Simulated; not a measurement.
# C2Cs2Pd, r2SCAN: a self-consistent calculation at fixed positions

Program: an electronic-structure code (development build), plane waves with its own PAW datasets. The cell is a known structure type with other elements put in, at an estimated volume. It was generated, and needn't be a real material.

## Input

Lengths are in Å, energies in eV and positions fractional. Keys for the starting density, mixing and convergence are left out.

```yaml
crystal:
  lattice:
    - [5.60527849, 0.0, 0.0]
    - [-2.80263874, 4.8543138, 0.0]
    - [0.0, 0.0, 5.20634472]
  atoms:
    - { symbol: C, position: [0.0, 0.0, 0.3795] }
    - { symbol: C, position: [0.0, 0.0, 0.6205] }
    - { symbol: Cs, position: [0.3333, 0.6667, 0.2683] }
    - { symbol: Cs, position: [0.6667, 0.3333, 0.7317] }
    - { symbol: Pd, position: [0.0, 0.0, 0.0] }
kpoints:
  mp_grid: { grid: [4, 4, 4], shift: [0.0, 0.0, 0.5] }
magnetization:
  spin_polarized: false
scf:
  occupations: { method: fermi_dirac, width: 0.019 }
  lower_state_search: "off"
hamiltonian:
  pseudopotentials: { kind: paw }
  xc: r2scan
basis:
  ecutwfc: 500
```

## Result

- Free energy: -18861.1810 eV per cell, -3772.2362 eV per atom (its zero depends on the PAW datasets)
- Energy extrapolated to zero smearing: -18861.1810 eV per cell
- Valence electrons: 44
- k-points at the start of the run: 20
- Spin: not polarised

Electrons near each atom are the smooth valence density's integral over a sphere (radii in Å: C 1.06, Cs 1.40, Pd 1.40). The spheres may overlap, only waves up to 11 Å⁻¹ are summed, and the values aren't ionic charges.

| Atom | Electrons |
|---|---|
| C 1 | 4.33 |
| C 2 | 4.33 |
| Cs 3 | 6.69 |
| Cs 4 | 6.69 |
| Pd 5 | 17.65 |

Long-wave Fourier components of the smooth valence density, as its integral over the cell times exp(-iG·r), in electrons:

| h k l | d, Å | Re | Im |
|---|---|---|---|
| 0 0 1 | 5.206 | 9.18 | 0.00 |
| 1 0 0 | 4.854 | 16.3 | 0.00 |
| 0 1 0 | 4.854 | 16.3 | 0.00 |
| 1 -1 0 | 4.854 | 16.3 | 0.00 |
| 0 1 1 | 3.550 | 16.5 | 0.00 |
| 0 1 -1 | 3.550 | 2.65 | 0.00 |
| 1 0 1 | 3.550 | 2.65 | 0.00 |
| 1 0 -1 | 3.550 | 16.5 | 0.00 |
| 1 -1 1 | 3.550 | 16.5 | 0.00 |
| 1 -1 -1 | 3.550 | 2.65 | 0.00 |
| 1 1 0 | 2.803 | 20.3 | 0.00 |
| 2 -1 0 | 2.803 | 20.3 | 0.00 |
| 1 -2 0 | 2.803 | 20.3 | 0.00 |
| 0 0 2 | 2.603 | 6.52 | 0.00 |

This state isn't known to be the ground state.
